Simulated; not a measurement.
# O5Li5C, r2SCAN: a self-consistent calculation at fixed positions

Program: an electronic-structure code (development build), plane waves with its own PAW datasets. The cell is a known structure type with other elements put in, at an estimated volume. It was generated, and needn't be a real material.

## Input

Lengths are in Å, energies in eV and positions fractional. Keys for the starting density, mixing and convergence are left out.

```yaml
crystal:
  lattice:
    - [0.0, 3.850359, 0.0]
    - [4.624515, -1.925179, 0.0]
    - [1.839911, 0.0, -5.198615]
  atoms:
    - { symbol: O, position: [0.501, 0.002, 0.929] }
    - { symbol: O, position: [0.833, 0.666, 0.307] }
    - { symbol: Li, position: [0.287, 0.574, 0.337] }
    - { symbol: C, position: [0.0, 0.0, 0.0] }
    - { symbol: Li, position: [0.717, 0.434, 0.655] }
    - { symbol: O, position: [0.154, 0.308, 0.664] }
    - { symbol: Li, position: [0.989, 0.978, 0.457] }
    - { symbol: Li, position: [0.67, 0.34, 0.148] }
    - { symbol: O, position: [0.849, 0.698, 0.809] }
    - { symbol: O, position: [0.139, 0.278, 0.162] }
    - { symbol: Li, position: [0.293, 0.586, 0.862] }
kpoints:
  mp_grid: { grid: [5, 4, 4], shift: [0.0, 0.0, 0.5] }
magnetization:
  spin_polarized: false
scf:
  occupations: { method: fermi_dirac }
  lower_state_search: "off"
hamiltonian:
  pseudopotentials: { kind: paw }
  xc: r2scan
basis:
  ecutwfc: 500
```

## Result

- Free energy: -4117.1333 eV per cell, -374.2848 eV per atom (its zero depends on the PAW datasets)
- Energy extrapolated to zero smearing: -4117.0440 eV per cell
- Valence electrons: 49
- k-points at the start of the run: 40
- Spin: not polarised

Electrons near each atom are the smooth valence density's integral over a sphere (radii in Å: O 0.95, Li 1.40, C 1.06). The spheres may overlap, only waves up to 11 Å⁻¹ are summed, and the values aren't ionic charges.

| Atom | Electrons |
|---|---|
| O 1 | 5.46 |
| O 2 | 5.64 |
| Li 3 | 4.04 |
| C 4 | 3.07 |
| Li 5 | 4.58 |
| O 6 | 5.57 |
| Li 7 | 4.18 |
| Li 8 | 3.76 |
| O 9 | 5.59 |
| O 10 | 5.71 |
| Li 11 | 4.28 |

Long-wave Fourier components of the smooth valence density, as its integral over the cell times exp(-iG·r), in electrons:

| h k l | d, Å | Re | Im |
|---|---|---|---|
| 0 0 1 | 5.199 | 6.28 | 1.63 |
| 0 1 0 | 4.359 | -4.34 | -0.95 |
| 0 1 1 | 4.077 | 4.92 | 0.54 |
| 1 0 0 | 3.522 | 8.45 | 0.48 |
| 1 -1 0 | 3.522 | 8.45 | -0.48 |
| 1 0 1 | 3.118 | -3.98 | -2.45 |
| 1 -1 -1 | 3.118 | -3.98 | 2.45 |
| 0 1 -1 | 2.898 | 5.91 | -1.69 |
| 1 0 -1 | 2.749 | -4.07 | 1.60 |
| 1 -1 1 | 2.749 | -4.08 | -1.60 |
| 0 1 2 | 2.656 | -4.81 | 1.59 |
| 0 0 2 | 2.599 | -6.51 | 2.08 |
| 1 1 1 | 2.366 | -3.27 | -2.34 |
| 1 -2 -1 | 2.366 | -3.27 | 2.34 |

This state isn't known to be the ground state.
